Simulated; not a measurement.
# Mn4Sn2, PBE with spin-orbit coupling: a self-consistent calculation at fixed positions

Program: an electronic-structure code (development build), plane waves with its own PAW datasets. The cell matches entry 1538808 of the Crystallography Open Database, at 0.979 times its volume per atom.

## Input

Lengths are in Å, energies in eV and positions fractional. Keys for the starting density, mixing and convergence are left out.

```yaml
crystal:
  lattice:
    - [4.36142892, 0.0, 0.0]
    - [-2.18071446, 3.77710469, 0.0]
    - [0.0, 0.0, 5.41901584]
  atoms:
    - { symbol: Mn, position: [0.3333, 0.6667, 0.75], spin: 4.5, spin_axis: [0.0, 0.0, 1.0] }
    - { symbol: Mn, position: [0.6666, 0.3333, 0.25], spin: 4.5, spin_axis: [0.0, 0.0, 1.0] }
    - { symbol: Mn, position: [0.0, 0.0, 0.0], spin: 4.5, spin_axis: [0.0, 0.0, 1.0] }
    - { symbol: Mn, position: [0.0, 0.0, 0.5], spin: 4.5, spin_axis: [0.0, 0.0, 1.0] }
    - { symbol: Sn, position: [0.3333, 0.6667, 0.25] }
    - { symbol: Sn, position: [0.6666, 0.3333, 0.75] }
kpoints:
  mp_grid: { grid: [5, 5, 4], shift: [0.0, 0.0, 0.0] }
magnetization:
  noncollinear: true
  spin_orbit: true
scf:
  occupations: { method: fermi_dirac, width: 0.0371 }
hamiltonian:
  pseudopotentials: { kind: paw_fr }
  xc: pbe
basis:
  ecutwfc: 420
```

## Result

- Free energy: -27647.3301 eV per cell, -4607.8884 eV per atom (its zero depends on the PAW datasets)
- Energy extrapolated to zero smearing: -27647.3191 eV per cell
- Valence electrons: 88
- k-points at the start of the run: 45
- Spin: spinor wavefunctions
- Total spin moment of the cell: about (0.0, 0.0, 11.1) μB

Electrons near each atom are the smooth valence density's integral over a sphere (radii in Å: Mn 1.40, Sn 1.40). The spheres may overlap, only waves up to 11 Å⁻¹ are summed, and the values aren't ionic charges. The spin moments are the program's own, under a smooth weight round each atom that overlaps its neighbours', so an atom can show some of a neighbour's spin and they needn't add up to the total.

| Atom | Electrons | Spin moment (x, y, z), μB |
|---|---|---|
| Mn 1 | 14.71 | 0.00, 0.00, 2.60 |
| Mn 2 | 14.71 | 0.00, 0.00, 2.60 |
| Mn 3 | 14.45 | 0.00, 0.00, 2.61 |
| Mn 4 | 14.45 | 0.00, 0.00, 2.61 |
| Sn 5 | 12.65 | 0.00, 0.00, -0.02 |
| Sn 6 | 12.65 | 0.00, 0.00, -0.02 |

Long-wave Fourier components of the smooth valence density, as its integral over the cell times exp(-iG·r), in electrons:

| h k l | d, Å | Re | Im |
|---|---|---|---|
| 1 0 0 | 3.777 | 2.09 | -0.01 |
| 1 -1 0 | 3.777 | 2.09 | -0.01 |
| 0 1 0 | 3.777 | 2.10 | 0.00 |
| 1 0 1 | 3.099 | 3.90 | 0.00 |
| 1 0 -1 | 3.099 | -3.90 | 0.00 |
| 1 -1 1 | 3.099 | -3.90 | 0.00 |
| 1 -1 -1 | 3.099 | 3.90 | 0.00 |
| 0 1 1 | 3.099 | -3.90 | 0.00 |
| 0 1 -1 | 3.099 | 3.90 | 0.00 |
| 0 0 2 | 2.709 | -15.1 | 0.00 |
| 1 0 2 | 2.202 | 30.5 | 0.00 |
| 1 0 -2 | 2.202 | 30.5 | 0.00 |
| 1 -1 2 | 2.202 | 30.5 | 0.00 |
| 1 -1 -2 | 2.202 | 30.5 | 0.00 |

This state isn't known to be the ground state.
